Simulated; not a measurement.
# CH2F, revPBE: a self-consistent calculation at fixed positions

Program: an electronic-structure code (development build), plane waves with its own PAW datasets. The system is an isolated atom, molecule or cluster in a periodic box.

## Input

Lengths are in Å, energies in eV and positions fractional. Keys for the starting density, mixing and convergence are left out.

```yaml
crystal:
  lattice:
    - [9.192106, 0.0, 0.0]
    - [0.0, 8.385986, 0.0]
    - [0.0, 0.0, 9.289711]
  atoms:
    - { symbol: C, position: [0.524832059, 0.527971848, 0.473466986], spin: 1.0 }
    - { symbol: H, position: [0.602682584, 0.434023589, 0.469513469], spin: 0.0 }
    - { symbol: F, position: [0.397317416, 0.466486108, 0.421262086], spin: 0.0 }
    - { symbol: H, position: [0.514212542, 0.565976411, 0.578737914], spin: 0.0 }
kpoints:
  mp_grid: { grid: [1, 1, 1], shift: [0.0, 0.0, 0.0] }
magnetization:
  spin_polarized: true
scf:
  occupations: { method: fermi_dirac }
hamiltonian:
  pseudopotentials: { kind: paw }
  xc: revpbe
basis:
  ecutwfc: 420
```

## Result

- Free energy: -1091.4302 eV per cell, -272.8575 eV per atom (its zero depends on the PAW datasets)
- Energy extrapolated to zero smearing: -1091.4302 eV per cell
- Valence electrons: 13
- k-points at the start of the run: 1
- Spin: collinear
- Total spin moment of the cell: about 1.0 μB

Electrons near each atom are the smooth valence density's integral over a sphere (radii in Å: C 1.06, H 0.66, F 0.96). The spheres may overlap, only waves up to 11 Å⁻¹ are summed, and the values aren't ionic charges. The spin moments are the program's own, from other spheres that don't overlap.

| Atom | Electrons | Spin moment, μB |
|---|---|---|
| C 1 | 4.56 | 0.15 |
| H 2 | 0.92 | 0.01 |
| F 3 | 6.80 | 0.09 |
| H 4 | 0.96 | 0.01 |

Long-wave Fourier components of the smooth valence density, as its integral over the cell times exp(-iG·r), in electrons:

| h k l | d, Å | Re | Im |
|---|---|---|---|
| 0 0 1 | 9.290 | -11.4 | -3.68 |
| 1 0 0 | 9.192 | -10.8 | -2.94 |
| 0 1 0 | 8.386 | -12.0 | -0.76 |
| 1 0 1 | 6.534 | 7.80 | 5.28 |
| 1 0 -1 | 6.534 | 11.3 | -0.44 |
| 0 1 1 | 6.225 | 9.78 | 4.09 |
| 0 1 -1 | 6.225 | 11.3 | -2.83 |
| 1 1 0 | 6.195 | 9.16 | 3.25 |
| 1 -1 0 | 6.195 | 10.7 | 2.40 |
| 1 1 1 | 5.154 | -5.86 | -5.00 |
| 1 1 -1 | 5.154 | -10.4 | -0.35 |
| 1 -1 1 | 5.154 | -8.40 | -5.04 |
| 1 -1 -1 | 5.154 | -10.5 | 1.06 |
| 0 0 2 | 4.645 | 7.59 | 5.94 |

This state isn't known to be the ground state.
